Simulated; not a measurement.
# F3RbCa, r2SCAN: a self-consistent calculation at fixed positions

Program: an electronic-structure code (development build), plane waves with its own PAW datasets. The cell matches entry 1530112 of the Crystallography Open Database, at 1.026 times its volume per atom.

## Input

Lengths are in Å, energies in eV and positions fractional. Keys for the starting density, mixing and convergence are left out.

```yaml
crystal:
  lattice:
    - [4.4830722, 0.0, 0.0]
    - [0.0, 4.4830722, 0.0]
    - [0.0, 0.0, 4.4830722]
  atoms:
    - { symbol: F, position: [0.0, 0.5, 0.5] }
    - { symbol: F, position: [0.5, 0.0, 0.5] }
    - { symbol: F, position: [0.5, 0.5, 0.0] }
    - { symbol: Rb, position: [0.0, 0.0, 0.0] }
    - { symbol: Ca, position: [0.5, 0.5, 0.5] }
kpoints:
  mp_grid: { grid: [4, 4, 4], shift: [0.0, 0.0, 0.0] }
magnetization:
  spin_polarized: false
scf:
  occupations: { method: fermi_dirac }
  lower_state_search: "off"
hamiltonian:
  pseudopotentials: { kind: paw }
  xc: r2scan
basis:
  ecutwfc: 500
```

## Result

- Free energy: -7538.8294 eV per cell, -1507.7659 eV per atom (its zero depends on the PAW datasets)
- Energy extrapolated to zero smearing: -7538.8294 eV per cell
- Valence electrons: 40
- k-points at the start of the run: 10
- Spin: not polarised

Electrons near each atom are the smooth valence density's integral over a sphere (radii in Å: F 0.96, Rb 1.40, Ca 1.40). The spheres may overlap, only waves up to 11 Å⁻¹ are summed, and the values aren't ionic charges.

| Atom | Electrons |
|---|---|
| F 1 | 6.74 |
| F 2 | 6.74 |
| F 3 | 6.74 |
| Rb 4 | 7.45 |
| Ca 5 | 8.65 |

Long-wave Fourier components of the smooth valence density, as the integral over the cell of the density times exp(-iG·r), in electrons:

| h k l | d, Å | Re | Im |
|---|---|---|---|
| 0 0 1 | 4.483 | -7.67 | 0.00 |
| 0 1 0 | 4.483 | -7.67 | 0.00 |
| 1 0 0 | 4.483 | -7.67 | 0.00 |
| 0 1 1 | 3.170 | 4.62 | 0.00 |
| 0 1 -1 | 3.170 | 4.62 | 0.00 |
| 1 0 1 | 3.170 | 4.62 | 0.00 |
| 1 0 -1 | 3.170 | 4.62 | 0.00 |
| 1 1 0 | 3.170 | 4.62 | 0.00 |
| 1 -1 0 | 3.170 | 4.62 | 0.00 |
| 1 1 1 | 2.588 | 13.6 | 0.00 |
| 1 1 -1 | 2.588 | 13.6 | 0.00 |
| 1 -1 1 | 2.588 | 13.6 | 0.00 |
| 1 -1 -1 | 2.588 | 13.6 | 0.00 |
| 0 0 2 | 2.241 | 20.3 | 0.00 |

This state isn't known to be the ground state.
